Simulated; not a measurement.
# S4Sb4Cd4, a composed functional: a self-consistent calculation at fixed positions

Program: an electronic-structure code (development build), plane waves with its own PAW datasets. The cell is a known structure type with other elements put in, then strained and with its atoms displaced. It was generated, and needn't be a real material.

## Input

Lengths are in Å, energies in eV and positions fractional. Keys for the starting density, mixing and convergence are left out.

```yaml
crystal:
  lattice:
    - [7.729958, 0.107254, 0.124265]
    - [0.127521, 9.476728, 0.081121]
    - [0.059799, 0.032833, 3.763044]
  atoms:
    - { symbol: S, position: [0.832637, 0.058954, 0.267854] }
    - { symbol: S, position: [0.147205, 0.945975, 0.764249] }
    - { symbol: S, position: [0.331558, 0.445504, 0.275372] }
    - { symbol: S, position: [0.669387, 0.553298, 0.754396] }
    - { symbol: Sb, position: [0.120822, 0.125846, 0.231383] }
    - { symbol: Sb, position: [0.882749, 0.882755, 0.759914] }
    - { symbol: Sb, position: [0.617508, 0.36813, 0.258108] }
    - { symbol: Sb, position: [0.38606, 0.613381, 0.749568] }
    - { symbol: Cd, position: [0.498835, 0.821633, 0.26919] }
    - { symbol: Cd, position: [0.501193, 0.177142, 0.755268] }
    - { symbol: Cd, position: [0.013015, 0.669674, 0.268774] }
    - { symbol: Cd, position: [0.98693, 0.328904, 0.761086] }
kpoints:
  mp_grid: { grid: [3, 2, 5], shift: [0.5, 0.5, 0.0] }
magnetization:
  spin_polarized: false
scf:
  occupations: { method: gaussian, width: 0.1227 }
  lower_state_search: "off"
hamiltonian:
  pseudopotentials: { kind: paw }
  xc: { exchange: slater, correlation: pbe }
basis:
  ecutwfc: 420
```

## Result

- Free energy: -60773.5215 eV per cell, -5064.4601 eV per atom (its zero depends on the PAW datasets)
- Energy extrapolated to zero smearing: -60773.5029 eV per cell
- Valence electrons: 164
- k-points at the start of the run: 15
- Spin: not polarised

Electrons near each atom are the smooth valence density's integral over a sphere (radii in Å: S 1.32, Sb 1.40, Cd 1.40). The spheres may overlap, only waves up to 11 Å⁻¹ are summed, and the values aren't ionic charges.

| Atom | Electrons |
|---|---|
| S 1 | 5.42 |
| S 2 | 5.58 |
| S 3 | 5.45 |
| S 4 | 5.42 |
| Sb 5 | 13.26 |
| Sb 6 | 13.41 |
| Sb 7 | 13.27 |
| Sb 8 | 13.35 |
| Cd 9 | 18.64 |
| Cd 10 | 18.69 |
| Cd 11 | 18.64 |
| Cd 12 | 18.66 |

Long-wave Fourier components of the smooth valence density, as its integral over the cell times exp(-iG·r), in electrons:

| h k l | d, Å | Re | Im |
|---|---|---|---|
| 0 1 0 | 9.473 | -1.46 | -1.93 |
| 1 0 0 | 7.725 | 0.15 | 0.41 |
| 1 1 0 | 6.067 | 6.59 | 1.37 |
| 1 -1 0 | 5.909 | 1.24 | 0.52 |
| 0 2 0 | 4.737 | -24.0 | -0.45 |
| 1 2 0 | 4.087 | -19.9 | -0.42 |
| 1 -2 0 | 3.990 | 25.5 | -1.13 |
| 2 0 0 | 3.862 | 58.9 | -0.44 |
| 0 0 1 | 3.761 | -1.30 | 0.29 |
| 2 1 0 | 3.611 | -20.8 | 0.03 |
| 2 -1 0 | 3.543 | 19.0 | -1.49 |
| 0 1 1 | 3.516 | 22.0 | -4.25 |
| 0 1 -1 | 3.476 | -18.5 | -3.87 |
| 1 0 1 | 3.425 | -0.62 | -0.13 |

This state isn't known to be the ground state.
